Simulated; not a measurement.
# Cs4S6, PBE: a self-consistent calculation at fixed positions

Program: an electronic-structure code (development build), plane waves with its own PAW datasets. The cell is a known structure type with other elements put in, then strained and with its atoms displaced. It was generated, and needn't be a real material.

## Input

Lengths are in Å, energies in eV and positions fractional. Keys for the starting density, mixing and convergence are left out.

```yaml
crystal:
  lattice:
    - [3.881597, 5.52885, -0.004844]
    - [3.876579, -5.525324, 0.003754]
    - [0.001126, 0.006243, -8.024024]
  atoms:
    - { symbol: Cs, position: [0.58484, 0.444605, 0.338561] }
    - { symbol: Cs, position: [0.407553, 0.581977, 0.833911] }
    - { symbol: Cs, position: [0.099222, 0.882504, 0.030617] }
    - { symbol: Cs, position: [0.870195, 0.084781, 0.565902] }
    - { symbol: S, position: [0.767828, 0.198727, 0.012822] }
    - { symbol: S, position: [0.216346, 0.794312, 0.495284] }
    - { symbol: S, position: [0.05291, 0.414429, 0.182931] }
    - { symbol: S, position: [0.945368, 0.599133, 0.654195] }
    - { symbol: S, position: [0.607362, 0.927064, 0.158779] }
    - { symbol: S, position: [0.400861, 0.064495, 0.663557] }
kpoints:
  mp_grid: { grid: [3, 3, 3], shift: [0.0, 0.0, 0.0] }
magnetization:
  spin_polarized: false
scf:
  occupations: { method: fermi_dirac }
  lower_state_search: "off"
hamiltonian:
  pseudopotentials: { kind: paw }
  xc: pbe
basis:
  ecutwfc: 420
```

## Result

- Free energy: -28102.8304 eV per cell, -2810.2830 eV per atom (its zero depends on the PAW datasets)
- Energy extrapolated to zero smearing: -28102.8262 eV per cell
- Valence electrons: 72
- k-points at the start of the run: 14
- Spin: not polarised

Electrons near each atom are the smooth valence density's integral over a sphere (radii in Å: Cs 1.40, S 1.32). The spheres may overlap, only waves up to 11 Å⁻¹ are summed, and the values aren't ionic charges.

| Atom | Electrons |
|---|---|
| Cs 1 | 6.70 |
| Cs 2 | 6.70 |
| Cs 3 | 6.71 |
| Cs 4 | 6.71 |
| S 5 | 5.21 |
| S 6 | 5.17 |
| S 7 | 5.14 |
| S 8 | 5.23 |
| S 9 | 5.30 |
| S 10 | 5.22 |

Long-wave Fourier components of the smooth valence density, as its integral over the cell times exp(-iG·r), in electrons:

| h k l | d, Å | Re | Im |
|---|---|---|---|
| 0 0 1 | 8.024 | -0.44 | 0.69 |
| 1 0 0 | 6.353 | 1.89 | 1.02 |
| 0 1 0 | 6.348 | 2.33 | 2.79 |
| 1 -1 0 | 5.527 | -9.30 | 0.44 |
| 1 0 1 | 4.984 | 5.24 | -0.23 |
| 0 1 -1 | 4.980 | 4.22 | -1.78 |
| 1 0 -1 | 4.978 | -5.09 | -0.41 |
| 0 1 1 | 4.977 | -2.83 | 2.28 |
| 1 -1 1 | 4.555 | 1.33 | 5.71 |
| 1 -1 -1 | 4.548 | -1.85 | 5.66 |
| 0 0 2 | 4.012 | 3.22 | -10.8 |
| 1 1 0 | 3.879 | 10.2 | 2.01 |
| 1 1 1 | 3.493 | -0.68 | 1.62 |
| 1 1 -1 | 3.492 | 1.99 | 0.00 |

This state isn't known to be the ground state.
